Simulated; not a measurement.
# P2Ga2, PBE: a self-consistent calculation at fixed positions

Program: an electronic-structure code (development build), plane waves with its own PAW datasets. The cell is a crystal's, with a point defect. It was generated, and needn't be a real material.

## Input

Lengths are in Å, energies in eV and positions fractional. Keys for the starting density, mixing and convergence are left out.

```yaml
crystal:
  lattice:
    - [-2.702781, 5.386511, 2.724068]
    - [2.694621, 0.005278, 2.705353]
    - [2.70601, 2.697926, -0.006111]
  atoms:
    - { symbol: P, position: [0.997291, 0.986092, 0.007288] }
    - { symbol: Ga, position: [0.501451, 0.500326, 0.99787] }
    - { symbol: Ga, position: [0.12389, 0.377066, 0.2495] }
    - { symbol: P, position: [0.634228, 0.882485, 0.222144] }
kpoints:
  mp_grid: { grid: [3, 6, 6], shift: [0.5, 0.5, 0.5] }
magnetization:
  spin_polarized: false
scf:
  occupations: { method: fermi_dirac }
  lower_state_search: "off"
hamiltonian:
  pseudopotentials: { kind: paw }
  xc: pbe
basis:
  ecutwfc: 420
```

## Result

- Free energy: -9078.4224 eV per cell, -2269.6056 eV per atom (its zero depends on the PAW datasets)
- Energy extrapolated to zero smearing: -9078.4221 eV per cell
- Valence electrons: 36
- k-points at the start of the run: 54
- Spin: not polarised

Electrons near each atom are the smooth valence density's integral over a sphere (radii in Å: P 1.39, Ga 1.40). The spheres may overlap, only waves up to 11 Å⁻¹ are summed, and the values aren't ionic charges.

| Atom | Electrons |
|---|---|
| P 1 | 4.74 |
| Ga 2 | 12.36 |
| Ga 3 | 12.38 |
| P 4 | 4.73 |

Long-wave Fourier components of the smooth valence density, as its integral over the cell times exp(-iG·r), in electrons:

| h k l | d, Å | Re | Im |
|---|---|---|---|
| 1 0 0 | 6.251 | -2.07 | -5.13 |
| 0 1 0 | 3.262 | -12.7 | -5.03 |
| 0 1 1 | 3.257 | -12.4 | 5.49 |
| 1 0 1 | 3.255 | -12.8 | -5.26 |
| 0 0 1 | 3.129 | 11.6 | -11.2 |
| 2 0 0 | 3.126 | 11.2 | -11.4 |
| 1 1 1 | 3.119 | 11.1 | 11.4 |
| 1 -1 0 | 3.111 | 11.1 | 11.0 |
| 1 1 0 | 2.713 | 0.00 | 0.28 |
| 1 -1 -1 | 2.702 | 0.02 | -0.06 |
| 2 0 1 | 2.694 | 0.01 | -0.25 |
| 1 0 -1 | 2.491 | -2.20 | 5.36 |
| 2 1 1 | 2.481 | -2.03 | 5.03 |
| 2 -1 0 | 2.471 | -2.22 | 5.15 |

This state isn't known to be the ground state.
